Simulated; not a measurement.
# Se2Na2Cu2, PBEsol: a self-consistent calculation at fixed positions

Program: an electronic-structure code (development build), plane waves with its own PAW datasets. The cell is strained, with displaced atoms. It was generated, and needn't be a real material.

## Input

Lengths are in Å, energies in eV and positions fractional. Keys for the starting density, mixing and convergence are left out.

```yaml
crystal:
  lattice:
    - [4.141242, 0.012581, 0.006655]
    - [0.012581, 4.110208, -0.001702]
    - [0.01107, -0.002832, 6.920022]
  atoms:
    - { symbol: Se, position: [0.308769, 0.194878, 0.717498] }
    - { symbol: Se, position: [0.749032, 0.728622, 0.277588] }
    - { symbol: Na, position: [0.328873, 0.240285, 0.166968] }
    - { symbol: Na, position: [0.731151, 0.744702, 0.892027] }
    - { symbol: Cu, position: [0.688361, 0.297749, 0.576877] }
    - { symbol: Cu, position: [0.223375, 0.680254, 0.520079] }
kpoints:
  mp_grid: { grid: [4, 5, 3], shift: [0.5, 0.0, 0.0] }
magnetization:
  spin_polarized: false
scf:
  occupations: { method: fermi_dirac }
  lower_state_search: "off"
hamiltonian:
  pseudopotentials: { kind: paw }
  xc: pbesol
basis:
  ecutwfc: 420
```

## Result

- Free energy: -26979.3187 eV per cell, -4496.5531 eV per atom (its zero depends on the PAW datasets)
- Energy extrapolated to zero smearing: -26979.3183 eV per cell
- Valence electrons: 88
- k-points at the start of the run: 30
- Spin: not polarised

Electrons near each atom are the smooth valence density's integral over a sphere (radii in Å: Se 1.40, Na 1.40, Cu 1.40). The spheres may overlap, only waves up to 11 Å⁻¹ are summed, and the values aren't ionic charges.

| Atom | Electrons |
|---|---|
| Se 1 | 15.73 |
| Se 2 | 15.02 |
| Na 3 | 8.31 |
| Na 4 | 8.34 |
| Cu 5 | 19.13 |
| Cu 6 | 18.48 |

Long-wave Fourier components of the smooth valence density, as the integral over the cell of the density times exp(-iG·r), in electrons:

| h k l | d, Å | Re | Im |
|---|---|---|---|
| 0 0 1 | 6.920 | -28.7 | 8.45 |
| 1 0 0 | 4.141 | -12.6 | 0.78 |
| 0 1 0 | 4.110 | -8.92 | -0.11 |
| 1 0 1 | 3.558 | 9.55 | 0.87 |
| 1 0 -1 | 3.549 | -7.06 | 9.29 |
| 0 1 -1 | 3.535 | -7.29 | -0.72 |
| 0 1 1 | 3.533 | 27.5 | 3.45 |
| 0 0 2 | 3.460 | -0.60 | -16.5 |
| 1 1 0 | 2.926 | -7.64 | 10.0 |
| 1 -1 0 | 2.908 | 5.84 | -16.6 |
| 1 1 1 | 2.697 | -27.8 | 0.67 |
| 1 1 -1 | 2.693 | -27.2 | -17.0 |
| 1 -1 1 | 2.684 | 32.5 | -5.35 |
| 1 -1 -1 | 2.679 | 21.3 | 14.1 |

This state isn't known to be the ground state.
